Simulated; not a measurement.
# NbCrF6, PBE +U: a self-consistent calculation at fixed positions

Program: an electronic-structure code (development build), plane waves with its own PAW datasets. The cell matches entry 4030623 of the Crystallography Open Database, at 0.975 times its volume per atom.

## Input

Lengths are in Å, energies in eV and positions fractional. Keys for the starting density, mixing and convergence are left out.

```yaml
crystal:
  lattice:
    - [-2.7464048, 2.7464048, 4.19034688]
    - [2.7464048, -2.7464048, 4.19034688]
    - [2.7464048, 2.7464048, -4.19034688]
  atoms:
    - { symbol: Nb, position: [0.0, 0.0, 0.0] }
    - { symbol: Cr, position: [0.5, 0.5, 0.0] }
    - { symbol: F, position: [0.244, 0.244, 0.488] }
    - { symbol: F, position: [0.244, 0.756, 0.0] }
    - { symbol: F, position: [0.756, 0.756, 0.512] }
    - { symbol: F, position: [0.756, 0.244, 0.0] }
    - { symbol: F, position: [0.216, 0.216, 0.0] }
    - { symbol: F, position: [0.784, 0.784, 0.0] }
kpoints:
  mp_grid: { grid: [4, 4, 5], shift: [0.5, 0.5, 0.0] }
magnetization:
  spin_polarized: true
scf:
  occupations: { method: methfessel_paxton, width: 0.0631 }
hamiltonian:
  pseudopotentials: { kind: paw }
  xc: pbe
  hubbard:
    projectors: all-electron-ortho-atomic
    sites:
      - { species: Cr, l: d, u_eff: 4.48 }
      - { species: Nb, l: d, u_eff: 1.52 }
basis:
  ecutwfc: 420
```

## Result

- Free energy: -12781.4484 eV per cell, -1597.6811 eV per atom (its zero depends on the PAW datasets)
- Energy extrapolated to zero smearing: -12781.4484 eV per cell
- Valence electrons: 69
- k-points at the start of the run: 26
- Spin: collinear
- Total spin moment of the cell: about 3.0 μB

Electrons near each atom are the smooth valence density's integral over a sphere (radii in Å: Nb 1.40, Cr 1.40, F 0.96). The spheres may overlap, only waves up to 11 Å⁻¹ are summed, and the values aren't ionic charges. The spin moments are the program's own, from other spheres that don't overlap.

| Atom | Electrons | Spin moment, μB |
|---|---|---|
| Nb 1 | 13.01 | -0.39 |
| Cr 2 | 13.30 | 3.10 |
| F 3 | 6.83 | -0.03 |
| F 4 | 6.83 | -0.03 |
| F 5 | 6.83 | -0.03 |
| F 6 | 6.83 | -0.03 |
| F 7 | 6.82 | 0.02 |
| F 8 | 6.82 | 0.02 |

Long-wave Fourier components of the smooth valence density, as its integral over the cell times exp(-iG·r), in electrons:

| h k l | d, Å | Re | Im |
|---|---|---|---|
| 0 1 0 | 4.594 | 1.60 | 0.00 |
| 0 1 -1 | 4.594 | 1.60 | 0.00 |
| 1 0 0 | 4.594 | 1.60 | 0.00 |
| 1 0 -1 | 4.594 | 1.60 | 0.00 |
| 1 1 -1 | 4.190 | 33.3 | 0.00 |
| 0 0 1 | 3.884 | 31.1 | 0.00 |
| 1 -1 0 | 3.884 | 31.1 | 0.00 |
| 0 2 -1 | 2.849 | 5.67 | 0.00 |
| 1 1 0 | 2.849 | 5.67 | 0.00 |
| 1 1 -2 | 2.849 | 5.67 | 0.00 |
| 2 0 -1 | 2.849 | 5.67 | 0.00 |
| 1 -1 1 | 2.746 | 4.50 | 0.00 |
| 1 -1 -1 | 2.746 | 4.50 | 0.00 |
| 1 2 -2 | 2.490 | -7.81 | 0.00 |

This state isn't known to be the ground state.
